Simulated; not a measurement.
# BrO2F6, PBE: a self-consistent calculation at fixed positions

Program: an electronic-structure code (development build), plane waves with its own PAW datasets. The cell is a known structure type with other elements put in, at an estimated volume. It was generated, and needn't be a real material.

## Input

Lengths are in Å, energies in eV and positions fractional. Keys for the starting density, mixing and convergence are left out.

```yaml
crystal:
  lattice:
    - [5.384056, 0.0, 0.0]
    - [-2.692028, 4.662732, 0.0]
    - [0.0, 0.0, 4.336361]
  atoms:
    - { symbol: Br, position: [0.0, 0.0, 0.0] }
    - { symbol: O, position: [0.6667, 0.3333, 0.3072] }
    - { symbol: O, position: [0.3333, 0.6667, 0.6928] }
    - { symbol: F, position: [0.144, 0.856, 0.2083] }
    - { symbol: F, position: [0.144, 0.288, 0.2083] }
    - { symbol: F, position: [0.712, 0.856, 0.2083] }
    - { symbol: F, position: [0.856, 0.144, 0.7917] }
    - { symbol: F, position: [0.288, 0.144, 0.7917] }
    - { symbol: F, position: [0.856, 0.712, 0.7917] }
kpoints:
  mp_grid: { grid: [4, 4, 4], shift: [0.0, 0.0, 0.5] }
magnetization:
  spin_polarized: false
scf:
  occupations: { method: cold, width: 0.0821 }
  lower_state_search: "off"
hamiltonian:
  pseudopotentials: { kind: paw }
  xc: pbe
basis:
  ecutwfc: 420
```

## Result

- Free energy: -8740.3722 eV per cell, -971.1525 eV per atom (its zero depends on the PAW datasets)
- Energy extrapolated to zero smearing: -8740.3631 eV per cell
- Valence electrons: 61
- k-points at the start of the run: 20
- Spin: not polarised

Electrons near each atom are the smooth valence density's integral over a sphere (radii in Å: Br 1.40, O 0.95, F 0.96). The spheres may overlap, only waves up to 11 Å⁻¹ are summed, and the values aren't ionic charges.

| Atom | Electrons |
|---|---|
| Br 1 | 12.37 |
| O 2 | 5.16 |
| O 3 | 5.16 |
| F 4 | 6.82 |
| F 5 | 6.82 |
| F 6 | 6.82 |
| F 7 | 6.82 |
| F 8 | 6.82 |
| F 9 | 6.82 |

Long-wave Fourier components of the smooth valence density, as its integral over the cell times exp(-iG·r), in electrons:

| h k l | d, Å | Re | Im |
|---|---|---|---|
| 0 1 0 | 4.663 | 11.3 | 0.00 |
| 1 0 0 | 4.663 | 11.3 | 0.00 |
| 1 -1 0 | 4.663 | 11.3 | 0.00 |
| 0 0 1 | 4.336 | 9.75 | 0.00 |
| 0 1 1 | 3.175 | 6.06 | 0.00 |
| 0 1 -1 | 3.175 | 7.87 | 0.00 |
| 1 0 1 | 3.175 | 7.87 | 0.00 |
| 1 0 -1 | 3.175 | 6.06 | 0.00 |
| 1 -1 1 | 3.175 | 6.06 | 0.00 |
| 1 -1 -1 | 3.175 | 7.87 | 0.00 |
| 1 1 0 | 2.692 | 1.45 | 0.00 |
| 1 -2 0 | 2.692 | 1.45 | 0.00 |
| 2 -1 0 | 2.692 | 1.45 | 0.00 |
| 0 2 0 | 2.331 | -14.6 | 0.00 |

This state isn't known to be the ground state.
